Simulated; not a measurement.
# TlC, a composed functional: a self-consistent calculation at fixed positions

Program: an electronic-structure code (development build), plane waves with its own PAW datasets. The cell is a known structure type with other elements put in, at an estimated volume. It was generated, and needn't be a real material.

## Input

Lengths are in Å, energies in eV and positions fractional. Keys for the starting density, mixing and convergence are left out.

```yaml
crystal:
  lattice:
    - [3.321989, 0.0, 0.0]
    - [0.0, 3.321989, 0.0]
    - [0.0, 0.0, 3.321989]
  atoms:
    - { symbol: Tl, position: [0.0, 0.0, 0.0] }
    - { symbol: C, position: [0.5, 0.5, 0.5] }
kpoints:
  mp_grid: { grid: [3, 3, 3], shift: [0, 0, 0] }
magnetization:
  spin_polarized: false
scf:
  occupations: { method: fermi_dirac, width: 0.0241 }
hamiltonian:
  pseudopotentials: { kind: paw }
  xc: { preset: r2scan0, exx: 0.278 }
basis:
  ecutwfc: 500
```

## Result

The hybrid ran on the mesh above. Its free energy and density were then corrected to a 5×5×5 mesh, by adding the change that an r2SCAN run showed between the two meshes.

- Free energy: -11701.2230 eV per cell, -5850.6115 eV per atom (its zero depends on the PAW datasets)
- Valence electrons: 17
- k-points at the start of the run: 4
- Spin: not polarised

Electrons near each atom are the smooth valence density's integral over a sphere (radii in Å: Tl 1.40, C 1.06). The spheres may overlap, only waves up to 11 Å⁻¹ are summed, and the values aren't ionic charges.

| Atom | Electrons |
|---|---|
| Tl 1 | 11.22 |
| C 2 | 3.06 |

Long-wave Fourier components of the smooth valence density, as its integral over the cell times exp(-iG·r), in electrons:

| h k l | d, Å | Re | Im |
|---|---|---|---|
| 0 0 1 | 3.322 | 5.20 | 0.00 |
| 0 1 0 | 3.322 | 5.20 | 0.00 |
| 1 0 0 | 3.322 | 5.20 | 0.00 |
| 0 1 1 | 2.349 | 6.53 | 0.00 |
| 0 1 -1 | 2.349 | 6.53 | 0.00 |
| 1 0 1 | 2.349 | 6.53 | 0.00 |
| 1 0 -1 | 2.349 | 6.53 | 0.00 |
| 1 1 0 | 2.349 | 6.53 | 0.00 |
| 1 -1 0 | 2.349 | 6.53 | 0.00 |
| 1 1 1 | 1.918 | 2.70 | 0.00 |
| 1 1 -1 | 1.918 | 2.70 | 0.00 |
| 1 -1 1 | 1.918 | 2.70 | 0.00 |
| 1 -1 -1 | 1.918 | 2.70 | 0.00 |
| 0 0 2 | 1.661 | 3.12 | 0.00 |

This state isn't known to be the ground state.
